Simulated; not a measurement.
# Li2Be2O6B2, r2SCAN: a self-consistent calculation at fixed positions

Program: an electronic-structure code (development build), plane waves with its own PAW datasets. The cell is a crystal's, with a point defect. It was generated, and needn't be a real material.

## Input

Lengths are in Å, energies in eV and positions fractional. Keys for the starting density, mixing and convergence are left out.

```yaml
crystal:
  lattice:
    - [4.69889, -0.046956, 0.040655]
    - [2.264554, 4.140156, -0.035084]
    - [1.881401, 1.42398, 5.533279]
  atoms:
    - { symbol: Li, position: [0.776723, 0.124056, 0.157438] }
    - { symbol: Li, position: [0.263584, 0.859385, 0.845246] }
    - { symbol: Be, position: [0.372711, 0.72429, 0.341169] }
    - { symbol: Be, position: [0.652958, 0.269845, 0.671011] }
    - { symbol: O, position: [0.06701, 0.417936, 0.272098] }
    - { symbol: B, position: [0.922963, 0.614611, 0.732532] }
    - { symbol: O, position: [0.147747, 0.661536, 0.211403] }
    - { symbol: O, position: [0.867257, 0.350937, 0.76969] }
    - { symbol: O, position: [0.322509, 0.109226, 0.256837] }
    - { symbol: O, position: [0.632351, 0.917605, 0.738837] }
    - { symbol: O, position: [0.254396, 0.574614, 0.65947] }
    - { symbol: B, position: [0.732484, 0.427301, 0.355866] }
kpoints:
  mp_grid: { grid: [5, 5, 3], shift: [0.5, 0.0, 0.0] }
magnetization:
  spin_polarized: false
scf:
  occupations: { method: gaussian, width: 0.1831 }
  lower_state_search: "off"
hamiltonian:
  pseudopotentials: { kind: paw }
  xc: r2scan
basis:
  ecutwfc: 500
```

## Result

- Free energy: -4319.0046 eV per cell, -359.9171 eV per atom (its zero depends on the PAW datasets)
- Energy extrapolated to zero smearing: -4319.0016 eV per cell
- Valence electrons: 52
- k-points at the start of the run: 38
- Spin: not polarised

Electrons near each atom are the smooth valence density's integral over a sphere (radii in Å: Li 1.40, Be 1.31, O 0.95, B 1.15). The spheres may overlap, only waves up to 11 Å⁻¹ are summed, and the values aren't ionic charges.

| Atom | Electrons |
|---|---|
| Li 1 | 3.09 |
| Li 2 | 3.66 |
| Be 3 | 3.83 |
| Be 4 | 4.15 |
| O 5 | 6.27 |
| B 6 | 5.17 |
| O 7 | 6.09 |
| O 8 | 6.03 |
| O 9 | 5.85 |
| O 10 | 5.92 |
| O 11 | 5.93 |
| B 12 | 3.54 |

Long-wave Fourier components of the smooth valence density, as its integral over the cell times exp(-iG·r), in electrons:

| h k l | d, Å | Re | Im |
|---|---|---|---|
| 0 0 1 | 5.535 | -2.86 | 0.05 |
| 1 0 0 | 4.074 | 4.97 | -5.09 |
| 0 1 0 | 4.041 | -6.34 | -0.09 |
| 1 1 1 | 3.862 | 2.28 | 2.06 |
| 1 1 0 | 3.718 | -4.60 | 1.49 |
| 0 1 1 | 3.717 | -0.14 | 0.51 |
| 1 0 1 | 3.616 | -8.44 | -2.63 |
| 1 0 -1 | 3.024 | 10.1 | 4.55 |
| 0 1 -1 | 2.944 | 7.59 | -0.12 |
| 1 1 2 | 2.806 | 18.6 | -2.25 |
| 0 0 2 | 2.768 | -24.8 | -2.75 |
| 1 1 -1 | 2.645 | -0.79 | -3.96 |
| 0 1 2 | 2.592 | 5.08 | 2.55 |
| 1 0 2 | 2.516 | -6.12 | 2.69 |

This state isn't known to be the ground state.
